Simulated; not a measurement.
# Zr4O8, r2SCAN: a self-consistent calculation at fixed positions

Program: an electronic-structure code (development build), plane waves with its own PAW datasets. The cell matches entry 2108456 of the Crystallography Open Database, at 1.027 times its volume per atom.

## Input

Lengths are in Å, energies in eV and positions fractional. Keys for the starting density, mixing and convergence are left out.

```yaml
crystal:
  lattice:
    - [5.10436906, 0.0, 0.0]
    - [0.0, 5.25642053, 0.0]
    - [-0.75177196, 0.0, 5.16832754]
  atoms:
    - { symbol: Zr, position: [0.2753, 0.0365, 0.2101] }
    - { symbol: Zr, position: [0.7247, 0.5365, 0.2899] }
    - { symbol: Zr, position: [0.7247, 0.9635, 0.7899] }
    - { symbol: Zr, position: [0.2753, 0.4635, 0.7101] }
    - { symbol: O, position: [0.0827, 0.3585, 0.3176] }
    - { symbol: O, position: [0.9173, 0.8585, 0.1824] }
    - { symbol: O, position: [0.9173, 0.6415, 0.6824] }
    - { symbol: O, position: [0.0827, 0.1415, 0.8176] }
    - { symbol: O, position: [0.4436, 0.7595, 0.4903] }
    - { symbol: O, position: [0.5564, 0.2595, 0.0097] }
    - { symbol: O, position: [0.5564, 0.2405, 0.5097] }
    - { symbol: O, position: [0.4436, 0.7405, 0.9903] }
kpoints:
  mp_grid: { grid: [4, 4, 4], shift: [0.5, 0.5, 0.5] }
magnetization:
  spin_polarized: false
scf:
  occupations: { method: fermi_dirac, width: 0.0213 }
  lower_state_search: "off"
hamiltonian:
  pseudopotentials: { kind: paw }
  xc: r2scan
basis:
  ecutwfc: 500
```

## Result

- Free energy: -21352.8219 eV per cell, -1779.4018 eV per atom (its zero depends on the PAW datasets)
- Energy extrapolated to zero smearing: -21352.8219 eV per cell
- Valence electrons: 96
- k-points at the start of the run: 16
- Spin: not polarised

Electrons near each atom are the smooth valence density's integral over a sphere (radii in Å: Zr 1.40, O 0.95). The spheres may overlap, only waves up to 11 Å⁻¹ are summed, and the values aren't ionic charges.

| Atom | Electrons |
|---|---|
| Zr 1 | 10.27 |
| Zr 2 | 10.27 |
| Zr 3 | 10.27 |
| Zr 4 | 10.27 |
| O 5 | 5.82 |
| O 6 | 5.82 |
| O 7 | 5.82 |
| O 8 | 5.82 |
| O 9 | 5.83 |
| O 10 | 5.83 |
| O 11 | 5.83 |
| O 12 | 5.83 |

Long-wave Fourier components of the smooth valence density, as its integral over the cell times exp(-iG·r), in electrons:

| h k l | d, Å | Re | Im |
|---|---|---|---|
| 1 0 0 | 5.051 | -7.00 | 0.00 |
| 0 1 1 | 3.685 | 11.0 | 0.00 |
| 0 1 -1 | 3.685 | 11.0 | 0.00 |
| 1 1 0 | 3.642 | -7.07 | 0.00 |
| 1 -1 0 | 3.642 | 7.07 | 0.00 |
| 1 1 -1 | 3.134 | 21.7 | 0.00 |
| 1 -1 -1 | 3.134 | 21.7 | 0.00 |
| 1 1 1 | 2.841 | -11.2 | 0.00 |
| 1 -1 1 | 2.841 | -11.2 | 0.00 |
| 0 2 0 | 2.628 | -2.24 | 0.00 |
| 0 0 2 | 2.584 | -11.7 | 0.00 |
| 2 0 0 | 2.526 | 2.53 | 0.00 |
| 1 0 -2 | 2.448 | -18.9 | 0.00 |
| 0 2 1 | 2.343 | 6.07 | 0.00 |

This state isn't known to be the ground state.
